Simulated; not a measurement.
# Cl6Ga2, PBE: a self-consistent calculation at fixed positions

Program: an electronic-structure code (development build), plane waves with its own PAW datasets. The cell matches entry 8103997 of the Crystallography Open Database, at 0.984 times its volume per atom.

## Input

Lengths are in Å, energies in eV and positions fractional. Keys for the starting density, mixing and convergence are left out.

```yaml
crystal:
  lattice:
    - [0.0, 6.818209, 0.0]
    - [5.941937, -3.409104, 0.0]
    - [-1.851042, 3.409104, -5.695179]
  atoms:
    - { symbol: Cl, position: [0.7369, 0.0, 0.0] }
    - { symbol: Cl, position: [0.2631, 0.0, 0.0] }
    - { symbol: Cl, position: [0.30765, 0.1744, 0.5591] }
    - { symbol: Cl, position: [0.69235, 0.8256, 0.4409] }
    - { symbol: Cl, position: [0.17873, 0.55276, 0.1953] }
    - { symbol: Cl, position: [0.82127, 0.44724, 0.8047] }
    - { symbol: Ga, position: [0.34131, 0.91264, 0.23002] }
    - { symbol: Ga, position: [0.65869, 0.08736, 0.76998] }
kpoints:
  mp_grid: { grid: [3, 3, 3], shift: [0.0, 0.0, 0.5] }
magnetization:
  spin_polarized: false
scf:
  occupations: { method: fermi_dirac }
  lower_state_search: "off"
hamiltonian:
  pseudopotentials: { kind: paw }
  xc: pbe
basis:
  ecutwfc: 420
```

## Result

- Free energy: -14051.6816 eV per cell, -1756.4602 eV per atom (its zero depends on the PAW datasets)
- Energy extrapolated to zero smearing: -14051.6816 eV per cell
- Valence electrons: 68
- k-points at the start of the run: 10
- Spin: not polarised

Electrons near each atom are the smooth valence density's integral over a sphere (radii in Å: Cl 1.28, Ga 1.40). The spheres may overlap, only waves up to 11 Å⁻¹ are summed, and the values aren't ionic charges.

| Atom | Electrons |
|---|---|
| Cl 1 | 6.26 |
| Cl 2 | 6.26 |
| Cl 3 | 6.26 |
| Cl 4 | 6.26 |
| Cl 5 | 6.27 |
| Cl 6 | 6.27 |
| Ga 7 | 12.54 |
| Ga 8 | 12.54 |

Long-wave Fourier components of the smooth valence density, as its integral over the cell times exp(-iG·r), in electrons:

| h k l | d, Å | Re | Im |
|---|---|---|---|
| 0 0 1 | 5.695 | 7.32 | 0.00 |
| 0 1 0 | 5.651 | 24.9 | 0.00 |
| 1 0 0 | 5.569 | -12.3 | 0.00 |
| 1 -1 1 | 5.569 | -12.3 | 0.00 |
| 1 0 1 | 4.888 | -20.9 | 0.00 |
| 1 -1 0 | 4.888 | -20.9 | 0.00 |
| 0 1 -1 | 4.826 | -13.0 | 0.00 |
| 0 1 1 | 3.506 | 19.3 | 0.00 |
| 1 -1 2 | 3.444 | 22.1 | 0.00 |
| 1 0 -1 | 3.444 | 22.1 | 0.00 |
| 1 1 0 | 3.425 | -10.2 | 0.00 |
| 1 -2 1 | 3.425 | -10.2 | 0.00 |
| 2 -1 1 | 3.409 | 27.4 | 0.00 |
| 1 0 2 | 2.973 | -7.40 | 0.00 |

This state isn't known to be the ground state.
